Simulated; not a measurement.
# Zn2GaRhSe4, a composed functional: a self-consistent calculation at fixed positions

Program: an electronic-structure code (development build), plane waves with its own PAW datasets. The cell is a known structure type with other elements put in, then strained and with its atoms displaced. It was generated, and needn't be a real material.

## Input

Lengths are in Å, energies in eV and positions fractional. Keys for the starting density, mixing and convergence are left out.

```yaml
crystal:
  lattice:
    - [0.021673, 5.327213, -0.194722]
    - [5.452166, 0.021673, 0.059937]
    - [2.677753, 2.866661, -5.553461]
  atoms:
    - { symbol: Zn, position: [0.738803, 0.235488, 0.502964] }
    - { symbol: Zn, position: [0.257785, 0.765469, 0.491945] }
    - { symbol: Ga, position: [0.99965, 0.995993, 0.010869] }
    - { symbol: Rh, position: [0.501775, 0.500681, 0.009559] }
    - { symbol: Se, position: [0.621245, 0.636709, 0.256325] }
    - { symbol: Se, position: [0.371774, 0.876082, 0.74876] }
    - { symbol: Se, position: [0.138229, 0.13206, 0.246796] }
    - { symbol: Se, position: [0.873021, 0.361374, 0.754592] }
kpoints:
  mp_grid: { grid: [4, 4, 4], shift: [0.0, 0.0, 0.5] }
magnetization:
  spin_polarized: false
scf:
  occupations: { method: fermi_dirac }
  lower_state_search: "off"
hamiltonian:
  pseudopotentials: { kind: paw }
  xc: { exchange: r2scan, correlation: pbe }
basis:
  ecutwfc: 500
```

## Result

- Free energy: -38768.0524 eV per cell, -4846.0066 eV per atom (its zero depends on the PAW datasets)
- Energy extrapolated to zero smearing: -38767.9681 eV per cell
- Valence electrons: 118
- k-points at the start of the run: 32
- Spin: not polarised

Electrons near each atom are the smooth valence density's integral over a sphere (radii in Å: Zn 1.40, Ga 1.40, Rh 1.40, Se 1.40). The spheres may overlap, only waves up to 11 Å⁻¹ are summed, and the values aren't ionic charges.

| Atom | Electrons |
|---|---|
| Zn 1 | 11.64 |
| Zn 2 | 11.69 |
| Ga 3 | 12.40 |
| Rh 4 | 16.58 |
| Se 5 | 15.49 |
| Se 6 | 15.45 |
| Se 7 | 15.49 |
| Se 8 | 15.36 |

Long-wave Fourier components of the smooth valence density, as its integral over the cell times exp(-iG·r), in electrons:

| h k l | d, Å | Re | Im |
|---|---|---|---|
| 0 0 1 | 5.474 | 4.91 | -1.97 |
| 0 1 0 | 4.924 | -0.02 | -0.28 |
| 1 0 1 | 4.923 | -2.62 | 1.21 |
| 0 1 1 | 4.837 | -3.01 | 0.04 |
| 1 0 0 | 4.654 | -5.25 | -0.88 |
| 1 1 1 | 3.824 | 4.12 | 1.79 |
| 1 -1 0 | 3.789 | 3.88 | 0.70 |
| 1 -1 1 | 3.217 | 37.7 | -46.6 |
| 1 1 2 | 3.189 | 39.4 | 43.3 |
| 1 0 2 | 3.115 | -2.40 | 0.78 |
| 1 1 0 | 3.083 | 36.4 | -44.0 |
| 0 1 -1 | 3.064 | -4.81 | -1.08 |
| 1 -1 -1 | 3.023 | 36.2 | 44.6 |
| 0 1 2 | 3.002 | -2.73 | -0.60 |

This state isn't known to be the ground state.
